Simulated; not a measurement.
# Se4HgBr2, a composed functional: a self-consistent calculation at fixed positions

Program: an electronic-structure code (development build), plane waves with its own PAW datasets. The cell is a known structure type with other elements put in, at an estimated volume. It was generated, and needn't be a real material.

## Input

Lengths are in Å, energies in eV and positions fractional. Keys for the starting density, mixing and convergence are left out.

```yaml
crystal:
  lattice:
    - [0.0, 5.949971, 0.0]
    - [5.949971, 0.0, 0.0]
    - [2.974986, 2.974986, -6.090359]
  atoms:
    - { symbol: Se, position: [0.367, 0.407, 0.726] }
    - { symbol: Se, position: [0.593, 0.093, 0.274] }
    - { symbol: Se, position: [0.907, 0.867, 0.726] }
    - { symbol: Se, position: [0.133, 0.633, 0.274] }
    - { symbol: Hg, position: [0.0, 0.0, 0.0] }
    - { symbol: Br, position: [0.75, 0.25, 0.5] }
    - { symbol: Br, position: [0.5, 0.5, 0.0] }
kpoints:
  mp_grid: { grid: [4, 4, 3], shift: [0.5, 0.5, 0.0] }
magnetization:
  spin_polarized: false
scf:
  occupations: { method: gaussian, width: 0.0269 }
  lower_state_search: "off"
hamiltonian:
  pseudopotentials: { kind: paw }
  xc: { exchange: r2scan, correlation: pbesol }
basis:
  ecutwfc: 500
```

## Result

- Free energy: -41370.2519 eV per cell, -5910.0360 eV per atom (its zero depends on the PAW datasets)
- Energy extrapolated to zero smearing: -41370.2510 eV per cell
- Valence electrons: 98
- k-points at the start of the run: 24
- Spin: not polarised

Electrons near each atom are the smooth valence density's integral over a sphere (radii in Å: Se 1.40, Hg 1.40, Br 1.40). The spheres may overlap, only waves up to 11 Å⁻¹ are summed, and the values aren't ionic charges.

| Atom | Electrons |
|---|---|
| Se 1 | 14.78 |
| Se 2 | 14.78 |
| Se 3 | 14.78 |
| Se 4 | 14.78 |
| Hg 5 | 18.54 |
| Br 6 | 6.00 |
| Br 7 | 5.96 |

Long-wave Fourier components of the smooth valence density, as its integral over the cell times exp(-iG·r), in electrons:

| h k l | d, Å | Re | Im |
|---|---|---|---|
| 0 0 1 | 6.090 | 8.90 | 0.00 |
| 0 1 1 | 5.346 | 11.8 | -0.20 |
| 1 0 1 | 5.346 | 11.8 | 0.20 |
| 0 1 0 | 5.346 | 11.8 | 0.19 |
| 1 0 0 | 5.346 | 11.8 | -0.19 |
| 1 1 1 | 4.207 | 14.6 | 0.00 |
| 1 -1 0 | 4.207 | 14.6 | 0.00 |
| 1 1 2 | 3.462 | 20.9 | -45.8 |
| 1 -1 1 | 3.462 | 20.9 | 45.8 |
| 1 -1 -1 | 3.462 | 20.9 | -45.8 |
| 1 1 0 | 3.462 | 20.9 | 45.8 |
| 0 1 2 | 3.354 | 10.3 | -6.22 |
| 1 0 2 | 3.354 | 10.3 | 6.22 |
| 0 1 -1 | 3.354 | 10.3 | 6.22 |

This state isn't known to be the ground state.
